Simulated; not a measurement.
# EuF3Rb, PBE +U: a self-consistent calculation at fixed positions

Program: an electronic-structure code (development build), plane waves with its own PAW datasets. The cell is a known structure type with other elements put in, at an estimated volume. It was generated, and needn't be a real material.

## Input

Lengths are in Å, energies in eV and positions fractional. Keys for the starting density, mixing and convergence are left out.

```yaml
crystal:
  lattice:
    - [4.97966995, 0.0, 0.0]
    - [0.0, 4.97966995, 0.0]
    - [0.0, 0.0, 4.97966995]
  atoms:
    - { symbol: Eu, position: [0.0, 0.0, 0.0], spin: 7.0 }
    - { symbol: F, position: [0.5, 0.0, 0.0] }
    - { symbol: F, position: [0.0, 0.5, 0.0] }
    - { symbol: F, position: [0.0, 0.0, 0.5] }
    - { symbol: Rb, position: [0.5, 0.5, 0.5] }
kpoints:
  mp_grid: { grid: [4, 4, 4], shift: [0.5, 0.5, 0.5] }
magnetization:
  spin_polarized: true
scf:
  occupations: { method: fermi_dirac, width: 0.0242 }
hamiltonian:
  pseudopotentials: { kind: paw }
  xc: pbe
  hubbard:
    projectors: all-electron-ortho-atomic
    sites: [{ species: Eu, l: f, u_eff: 2.97 }]
basis:
  ecutwfc: 420
```

## Result

- Free energy: -14466.7464 eV per cell, -2893.3493 eV per atom (its zero depends on the PAW datasets)
- Energy extrapolated to zero smearing: -14466.7464 eV per cell
- Valence electrons: 47
- k-points at the start of the run: 4
- Spin: collinear
- Total spin moment of the cell: about 7.0 μB

Electrons near each atom are the smooth valence density's integral over a sphere (radii in Å: Eu 1.40, F 0.96, Rb 1.40). The spheres may overlap, only waves up to 11 Å⁻¹ are summed, and the values aren't ionic charges. The spin moments are the program's own, from other spheres that don't overlap.

| Atom | Electrons | Spin moment, μB |
|---|---|---|
| Eu 1 | 14.84 | 6.76 |
| F 2 | 6.67 | -0.01 |
| F 3 | 6.67 | -0.01 |
| F 4 | 6.67 | -0.01 |
| Rb 5 | 7.42 | 0.00 |

Eigenvalues of the Hubbard occupation matrices (spin up; spin down):

- Eu 1 4f: 1.00 1.00 1.00 1.00 1.00 1.00 1.00; 0.00 0.00 0.00 0.00 0.00 0.00 0.00

Long-wave Fourier components of the smooth valence density, as its integral over the cell times exp(-iG·r), in electrons:

| h k l | d, Å | Re | Im |
|---|---|---|---|
| 0 0 1 | 4.980 | 13.5 | 0.00 |
| 0 1 0 | 4.980 | 13.5 | 0.00 |
| 1 0 0 | 4.980 | 13.5 | 0.00 |
| 0 1 1 | 3.521 | 10.1 | 0.00 |
| 0 1 -1 | 3.521 | 10.1 | 0.00 |
| 1 0 1 | 3.521 | 10.1 | 0.00 |
| 1 0 -1 | 3.521 | 10.1 | 0.00 |
| 1 1 0 | 3.521 | 10.1 | 0.00 |
| 1 -1 0 | 3.521 | 10.1 | 0.00 |
| 1 1 1 | 2.875 | -10.7 | 0.00 |
| 1 1 -1 | 2.875 | -10.7 | 0.00 |
| 1 -1 1 | 2.875 | -10.7 | 0.00 |
| 1 -1 -1 | 2.875 | -10.7 | 0.00 |
| 0 0 2 | 2.490 | 26.2 | 0.00 |

This state isn't known to be the ground state.
